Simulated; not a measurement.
# Sn4Zn3Ba2, PBEsol: a self-consistent calculation at fixed positions

Program: an electronic-structure code (development build), plane waves with its own PAW datasets. The cell is a crystal's, with a point defect. It was generated, and needn't be a real material.

## Input

Lengths are in Å, energies in eV and positions fractional. Keys for the starting density, mixing and convergence are left out.

```yaml
crystal:
  lattice:
    - [4.68357, 0.066084, 0.005858]
    - [0.066084, 4.551955, -0.011934]
    - [0.014151, -0.02883, 11.236457]
  atoms:
    - { symbol: Sn, position: [0.993416, 0.504029, 0.868927] }
    - { symbol: Sn, position: [0.5044, 0.001435, 0.13305] }
    - { symbol: Zn, position: [0.006497, 0.499447, 0.609252] }
    - { symbol: Ba, position: [0.990356, 0.507465, 0.24767] }
    - { symbol: Ba, position: [0.501744, 0.986963, 0.754301] }
    - { symbol: Sn, position: [0.014764, 0.994063, 0.499365] }
    - { symbol: Sn, position: [0.493369, 0.502706, 0.498277] }
    - { symbol: Zn, position: [0.994336, 0.998065, 0.997207] }
    - { symbol: Zn, position: [0.49671, 0.494511, 0.000358] }
kpoints:
  mp_grid: { grid: [4, 4, 2], shift: [0.5, 0.0, 0.0] }
magnetization:
  spin_polarized: false
scf:
  occupations: { method: methfessel_paxton, width: 0.012 }
  lower_state_search: "off"
hamiltonian:
  pseudopotentials: { kind: paw }
  xc: pbesol
basis:
  ecutwfc: 420
```

## Result

- Free energy: -45370.3357 eV per cell, -5041.1484 eV per atom (its zero depends on the PAW datasets)
- Energy extrapolated to zero smearing: -45370.3357 eV per cell
- Valence electrons: 112
- k-points at the start of the run: 16
- Spin: not polarised

Electrons near each atom are the smooth valence density's integral over a sphere (radii in Å: Sn 1.40, Zn 1.40, Ba 1.40). The spheres may overlap, only waves up to 11 Å⁻¹ are summed, and the values aren't ionic charges.

| Atom | Electrons |
|---|---|
| Sn 1 | 12.36 |
| Sn 2 | 12.32 |
| Zn 3 | 11.44 |
| Ba 4 | 7.39 |
| Ba 5 | 7.41 |
| Sn 6 | 12.33 |
| Sn 7 | 12.28 |
| Zn 8 | 11.25 |
| Zn 9 | 11.25 |

Long-wave Fourier components of the smooth valence density, as its integral over the cell times exp(-iG·r), in electrons:

| h k l | d, Å | Re | Im |
|---|---|---|---|
| 0 0 1 | 11.236 | 5.97 | 7.23 |
| 0 0 2 | 5.618 | 30.6 | -9.52 |
| 1 0 0 | 4.682 | 10.1 | -0.53 |
| 0 1 0 | 4.551 | -10.0 | 1.28 |
| 1 0 1 | 4.326 | -7.20 | 13.2 |
| 1 0 -1 | 4.318 | -8.04 | -8.42 |
| 0 1 -1 | 4.226 | 8.00 | 9.70 |
| 0 1 1 | 4.210 | 7.12 | -11.0 |
| 0 0 3 | 3.745 | -12.0 | 8.51 |
| 1 0 2 | 3.601 | 1.55 | 7.88 |
| 1 0 -2 | 3.592 | 2.54 | -11.0 |
| 0 1 -2 | 3.545 | -1.67 | 8.61 |
| 0 1 2 | 3.527 | -2.41 | -9.15 |
| 1 1 0 | 3.311 | 0.89 | 0.82 |

This state isn't known to be the ground state.
